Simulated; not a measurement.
# Ge6Mn5Lu, revPBE: a self-consistent calculation at fixed positions

Program: an electronic-structure code (development build), plane waves with its own PAW datasets. The cell is a crystal's, with a point defect. It was generated, and needn't be a real material.

## Input

Lengths are in Å, energies in eV and positions fractional. Keys for the starting density, mixing and convergence are left out.

```yaml
crystal:
  lattice:
    - [2.579548, 4.414589, 0.057256]
    - [-2.506576, 4.372459, 0.111105]
    - [-0.084052, 0.151723, 7.893977]
  atoms:
    - { symbol: Ge, position: [0.01978, 0.001344, 0.154885] }
    - { symbol: Ge, position: [0.017907, 0.019047, 0.819408] }
    - { symbol: Ge, position: [0.306343, 0.362366, 0.998117] }
    - { symbol: Ge, position: [0.644692, 0.646757, 0.980233] }
    - { symbol: Mn, position: [0.479809, 0.49386, 0.258917] }
    - { symbol: Mn, position: [0.506018, 0.025651, 0.23559] }
    - { symbol: Mn, position: [0.017574, 0.485909, 0.240553] }
    - { symbol: Mn, position: [0.976971, 0.502072, 0.755813] }
    - { symbol: Mn, position: [0.505842, 0.517268, 0.762395] }
    - { symbol: Lu, position: [0.014608, 0.008827, 0.50256] }
    - { symbol: Ge, position: [0.347596, 0.309925, 0.501236] }
    - { symbol: Ge, position: [0.682203, 0.681438, 0.49132] }
kpoints:
  mp_grid: { grid: [4, 4, 3], shift: [0.5, 0.5, 0.0] }
magnetization:
  spin_polarized: false
scf:
  occupations: { method: fermi_dirac }
  lower_state_search: "off"
hamiltonian:
  pseudopotentials: { kind: paw }
  xc: revpbe
basis:
  ecutwfc: 420
```

## Result

- Free energy: -60045.7235 eV per cell, -5003.8103 eV per atom (its zero depends on the PAW datasets)
- Energy extrapolated to zero smearing: -60045.4609 eV per cell
- Valence electrons: 184
- k-points at the start of the run: 24
- Spin: not polarised

Electrons near each atom are the smooth valence density's integral over a sphere (radii in Å: Ge 1.40, Mn 1.40, Lu 1.40). The spheres may overlap, only waves up to 11 Å⁻¹ are summed, and the values aren't ionic charges.

| Atom | Electrons |
|---|---|
| Ge 1 | 13.16 |
| Ge 2 | 13.20 |
| Ge 3 | 13.41 |
| Ge 4 | 13.42 |
| Mn 5 | 15.09 |
| Mn 6 | 15.08 |
| Mn 7 | 15.09 |
| Mn 8 | 15.01 |
| Mn 9 | 15.11 |
| Lu 10 | 23.15 |
| Ge 11 | 13.31 |
| Ge 12 | 13.31 |

Long-wave Fourier components of the smooth valence density, as its integral over the cell times exp(-iG·r), in electrons:

| h k l | d, Å | Re | Im |
|---|---|---|---|
| 0 0 1 | 7.888 | -7.60 | -11.4 |
| 1 0 0 | 4.434 | 8.28 | -5.51 |
| 1 1 0 | 4.391 | 7.99 | -6.00 |
| 0 1 0 | 4.368 | -17.5 | -4.55 |
| 0 0 2 | 3.944 | -7.32 | 2.09 |
| 1 1 1 | 3.901 | 4.15 | 11.8 |
| 0 1 1 | 3.884 | -18.3 | -10.3 |
| 1 0 1 | 3.866 | -13.5 | 10.2 |
| 1 0 -1 | 3.864 | -3.70 | -14.3 |
| 1 1 -1 | 3.775 | -15.2 | -13.4 |
| 0 1 -1 | 3.761 | -9.90 | 12.0 |
| 1 1 2 | 2.992 | 3.07 | 0.06 |
| 0 1 2 | 2.984 | 16.5 | -6.98 |
| 1 0 2 | 2.948 | -4.09 | -6.41 |

This state isn't known to be the ground state.
